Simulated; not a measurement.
# Sr2ReMgO6, PBEsol: a self-consistent calculation at fixed positions

Program: an electronic-structure code (development build), plane waves with its own PAW datasets. The cell is a known structure type with other elements put in, at an estimated volume. It was generated, and needn't be a real material.

## Input

Lengths are in Å, energies in eV and positions fractional. Keys for the starting density, mixing and convergence are left out.

```yaml
crystal:
  lattice:
    - [0.000371, 5.586174, 0.0]
    - [5.586716, 0.0, 0.0]
    - [2.791622, 2.792445, -3.973846]
  atoms:
    - { symbol: Sr, position: [0.2477, 0.7505, 0.5028] }
    - { symbol: Sr, position: [0.7523, 0.2495, 0.4972] }
    - { symbol: Re, position: [0.0, 0.0, 0.0] }
    - { symbol: Mg, position: [0.5, 0.5, 0.0] }
    - { symbol: O, position: [0.25133, 0.23293, 0.51034] }
    - { symbol: O, position: [0.74867, 0.76707, 0.48966] }
    - { symbol: O, position: [0.20984, 0.26875, 0.009] }
    - { symbol: O, position: [0.79016, 0.73125, 0.991] }
    - { symbol: O, position: [0.27428, 0.78411, 0.98446] }
    - { symbol: O, position: [0.72572, 0.21589, 0.01554] }
kpoints:
  mp_grid: { grid: [4, 4, 5], shift: [0.0, 0.0, 0.5] }
magnetization:
  spin_polarized: false
scf:
  occupations: { method: fermi_dirac }
  lower_state_search: "off"
hamiltonian:
  pseudopotentials: { kind: paw }
  xc: pbesol
basis:
  ecutwfc: 420
```

## Result

- Free energy: -23008.8654 eV per cell, -2300.8865 eV per atom (its zero depends on the PAW datasets)
- Energy extrapolated to zero smearing: -23008.7916 eV per cell
- Valence electrons: 81
- k-points at the start of the run: 42
- Spin: not polarised

Electrons near each atom are the smooth valence density's integral over a sphere (radii in Å: Sr 1.40, Re 1.40, Mg 1.40, O 0.95). The spheres may overlap, only waves up to 11 Å⁻¹ are summed, and the values aren't ionic charges.

| Atom | Electrons |
|---|---|
| Sr 1 | 8.05 |
| Sr 2 | 8.05 |
| Re 3 | 14.53 |
| Mg 4 | 9.97 |
| O 5 | 5.71 |
| O 6 | 5.71 |
| O 7 | 5.71 |
| O 8 | 5.71 |
| O 9 | 5.71 |
| O 10 | 5.71 |

Long-wave Fourier components of the smooth valence density, as the integral over the cell of the density times exp(-iG·r), in electrons:

| h k l | d, Å | Re | Im |
|---|---|---|---|
| 0 1 0 | 4.572 | 4.94 | 0.00 |
| 1 0 0 | 4.571 | 3.86 | 0.00 |
| 1 0 1 | 4.570 | 5.05 | 0.00 |
| 0 1 1 | 4.569 | 1.34 | 0.00 |
| 0 0 1 | 3.974 | 16.1 | 0.00 |
| 1 1 1 | 3.950 | 15.8 | 0.00 |
| 1 -1 0 | 3.950 | 15.3 | 0.00 |
| 1 1 0 | 2.802 | 13.8 | 0.00 |
| 1 -1 1 | 2.802 | 14.0 | 0.00 |
| 1 -1 -1 | 2.801 | 13.5 | 0.00 |
| 1 1 2 | 2.801 | 14.1 | 0.00 |
| 0 2 1 | 2.793 | 14.9 | 0.00 |
| 2 0 1 | 2.793 | 15.2 | 0.00 |
| 0 1 -1 | 2.394 | 0.32 | 0.00 |

This state isn't known to be the ground state.
